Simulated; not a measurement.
# Pt3K6Br18, RPBE: a self-consistent calculation at fixed positions

Program: an electronic-structure code (development build), plane waves with its own PAW datasets. The cell is a slab in vacuum. It was generated, and needn't be a real material.

## Input

Lengths are in Å, energies in eV and positions fractional. Keys for the starting density, mixing and convergence are left out.

```yaml
crystal:
  lattice:
    - [7.230965, 0.0, 0.0]
    - [0.043563, 7.1952, 0.0]
    - [0.0, 0.0, 29.83902183]
  atoms:
    - { symbol: Pt, position: [0.099017, 0.897787, 0.28486189] }
    - { symbol: Pt, position: [0.63429, 0.34878, 0.45636808] }
    - { symbol: Pt, position: [0.143069, 0.854711, 0.61774809] }
    - { symbol: K, position: [0.621309, 0.891434, 0.38197312] }
    - { symbol: K, position: [0.109829, 0.38498, 0.5430051] }
    - { symbol: K, position: [0.629667, 0.769368, 0.71513812] }
    - { symbol: K, position: [0.153561, 0.414426, 0.37467182] }
    - { symbol: K, position: [0.621057, 0.864242, 0.53947769] }
    - { symbol: K, position: [0.082944, 0.348059, 0.7027705] }
    - { symbol: Br, position: [0.364295, 0.136141, 0.28552841] }
    - { symbol: Br, position: [0.858632, 0.60913, 0.44833471] }
    - { symbol: Br, position: [0.355541, 0.130114, 0.62382065] }
    - { symbol: Br, position: [0.112122, 0.899217, 0.36598578] }
    - { symbol: Br, position: [0.644249, 0.321183, 0.53967802] }
    - { symbol: Br, position: [0.123173, 0.820441, 0.69797005] }
    - { symbol: Br, position: [0.873838, 0.621975, 0.28547579] }
    - { symbol: Br, position: [0.393572, 0.110475, 0.45313977] }
    - { symbol: Br, position: [0.901517, 0.603352, 0.62502631] }
    - { symbol: Br, position: [0.623609, 0.383251, 0.36934979] }
    - { symbol: Br, position: [0.110662, 0.881715, 0.54418029] }
    - { symbol: Br, position: [0.569224, 0.349918, 0.70531658] }
    - { symbol: Br, position: [0.343393, 0.628927, 0.2871901] }
    - { symbol: Br, position: [0.866239, 0.112788, 0.45039059] }
    - { symbol: Br, position: [0.375861, 0.662598, 0.61850877] }
    - { symbol: Br, position: [0.877609, 0.092653, 0.28878718] }
    - { symbol: Br, position: [0.368184, 0.601004, 0.45584741] }
    - { symbol: Br, position: [0.868467, 0.134093, 0.60976457] }
kpoints:
  mp_grid: { grid: [3, 3, 1], shift: [0.0, 0.0, 0.0] }
magnetization:
  spin_polarized: false
scf:
  occupations: { method: fermi_dirac }
  lower_state_search: "off"
hamiltonian:
  pseudopotentials: { kind: paw }
  xc: rpbe
efield:
  axis: 3
  dipole_correction: true
basis:
  ecutwfc: 420
```

## Result

- Free energy: -97092.8515 eV per cell, -3596.0315 eV per atom (its zero depends on the PAW datasets)
- Energy extrapolated to zero smearing: -97092.7538 eV per cell
- Valence electrons: 234
- k-points at the start of the run: 5
- Spin: not polarised

Electrons near each atom are the smooth valence density's integral over a sphere (radii in Å: Pt 1.40, K 1.40, Br 1.40). The spheres may overlap, only waves up to 11 Å⁻¹ are summed, and the values aren't ionic charges.

| Atom | Electrons |
|---|---|
| Pt 1 | 17.13 |
| Pt 2 | 17.00 |
| Pt 3 | 17.43 |
| K 4 | 7.83 |
| K 5 | 7.81 |
| K 6 | 7.80 |
| K 7 | 7.82 |
| K 8 | 7.81 |
| K 9 | 7.80 |
| Br 10 | 6.00 |
| Br 11 | 6.12 |
| Br 12 | 6.08 |
| Br 13 | 6.09 |
| Br 14 | 6.12 |
| Br 15 | 6.21 |
| Br 16 | 6.00 |
| Br 17 | 6.15 |
| Br 18 | 6.12 |
| Br 19 | 6.05 |
| Br 20 | 6.38 |
| Br 21 | 6.07 |
| Br 22 | 6.02 |
| Br 23 | 6.18 |
| Br 24 | 6.45 |
| Br 25 | 6.46 |
| Br 26 | 6.07 |
| Br 27 | 6.07 |

Long-wave Fourier components of the smooth valence density, as its integral over the cell times exp(-iG·r), in electrons:

| h k l | d, Å | Re | Im |
|---|---|---|---|
| 0 0 1 | 29.839 | -149 | -10.6 |
| 0 0 2 | 14.919 | 0.71 | -1.49 |
| 0 0 3 | 9.946 | 48.1 | 15.1 |
| 0 0 4 | 7.460 | -0.07 | -1.09 |
| 1 0 0 | 7.231 | 14.1 | -10.4 |
| 0 1 0 | 7.195 | 9.92 | 11.0 |
| 1 0 1 | 7.027 | 0.88 | -3.56 |
| 1 0 -1 | 7.027 | -2.83 | 1.93 |
| 0 1 1 | 6.995 | -4.53 | -5.94 |
| 0 1 -1 | 6.995 | 2.69 | 9.18 |
| 1 0 2 | 6.507 | -37.1 | 7.02 |
| 1 0 -2 | 6.507 | -4.49 | 34.0 |
| 0 1 2 | 6.481 | 1.30 | -29.4 |
| 0 1 -2 | 6.481 | -28.2 | -14.3 |

This state isn't known to be the ground state.
